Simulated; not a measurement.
# Sc3Hg3Sn3, r2SCAN: a self-consistent calculation at fixed positions

Program: an electronic-structure code (development build), plane waves with its own PAW datasets. The cell is a known structure type with other elements put in, at an estimated volume. It was generated, and needn't be a real material.

## Input

Lengths are in Å, energies in eV and positions fractional. Keys for the starting density, mixing and convergence are left out.

```yaml
crystal:
  lattice:
    - [3.661023, 6.341076, 0.0]
    - [-3.661023, 6.341076, 0.0]
    - [0.0, 0.0, 4.486071]
  atoms:
    - { symbol: Sc, position: [0.5618, 0.4382, 0.5] }
    - { symbol: Sc, position: [0.4382, 0.0, 0.5] }
    - { symbol: Sc, position: [0.0, 0.5618, 0.5] }
    - { symbol: Hg, position: [0.2434, 0.7566, 0.0] }
    - { symbol: Hg, position: [0.7566, 0.0, 0.0] }
    - { symbol: Hg, position: [0.0, 0.2434, 0.0] }
    - { symbol: Sn, position: [0.6667, 0.6666, 0.0] }
    - { symbol: Sn, position: [0.3333, 0.3334, 0.0] }
    - { symbol: Sn, position: [0.0, 0.0, 0.5] }
kpoints:
  mp_grid: { grid: [3, 3, 4], shift: [0.0, 0.0, 0.5] }
magnetization:
  spin_polarized: false
scf:
  occupations: { method: fermi_dirac }
  lower_state_search: "off"
hamiltonian:
  pseudopotentials: { kind: paw }
  xc: r2scan
basis:
  ecutwfc: 500
```

## Result

- Free energy: -66023.3001 eV per cell, -7335.9222 eV per atom (its zero depends on the PAW datasets)
- Energy extrapolated to zero smearing: -66023.1813 eV per cell
- Valence electrons: 135
- k-points at the start of the run: 8
- Spin: not polarised

Electrons near each atom are the smooth valence density's integral over a sphere (radii in Å: Sc 1.40, Hg 1.40, Sn 1.40). The spheres may overlap, only waves up to 11 Å⁻¹ are summed, and the values aren't ionic charges.

| Atom | Electrons |
|---|---|
| Sc 1 | 9.34 |
| Sc 2 | 9.34 |
| Sc 3 | 9.34 |
| Hg 4 | 18.74 |
| Hg 5 | 18.74 |
| Hg 6 | 18.74 |
| Sn 7 | 12.42 |
| Sn 8 | 12.42 |
| Sn 9 | 12.38 |

Long-wave Fourier components of the smooth valence density, as its integral over the cell times exp(-iG·r), in electrons:

| h k l | d, Å | Re | Im |
|---|---|---|---|
| 0 1 0 | 6.341 | 11.2 | 0.00 |
| 1 0 0 | 6.341 | 11.2 | 0.00 |
| 1 1 0 | 6.341 | 11.2 | 0.00 |
| 0 0 1 | 4.486 | 34.0 | 0.00 |
| 0 1 1 | 3.662 | 2.76 | 0.00 |
| 0 1 -1 | 3.662 | 2.76 | 0.00 |
| 1 0 1 | 3.662 | 2.77 | 0.00 |
| 1 0 -1 | 3.662 | 2.77 | 0.00 |
| 1 1 1 | 3.662 | 2.77 | 0.00 |
| 1 1 -1 | 3.662 | 2.77 | 0.00 |
| 1 2 0 | 3.661 | 7.23 | 17.0 |
| 1 -1 0 | 3.661 | 7.23 | 17.0 |
| 2 1 0 | 3.661 | 7.23 | -17.0 |
| 0 2 0 | 3.171 | 2.78 | 0.00 |

This state isn't known to be the ground state.
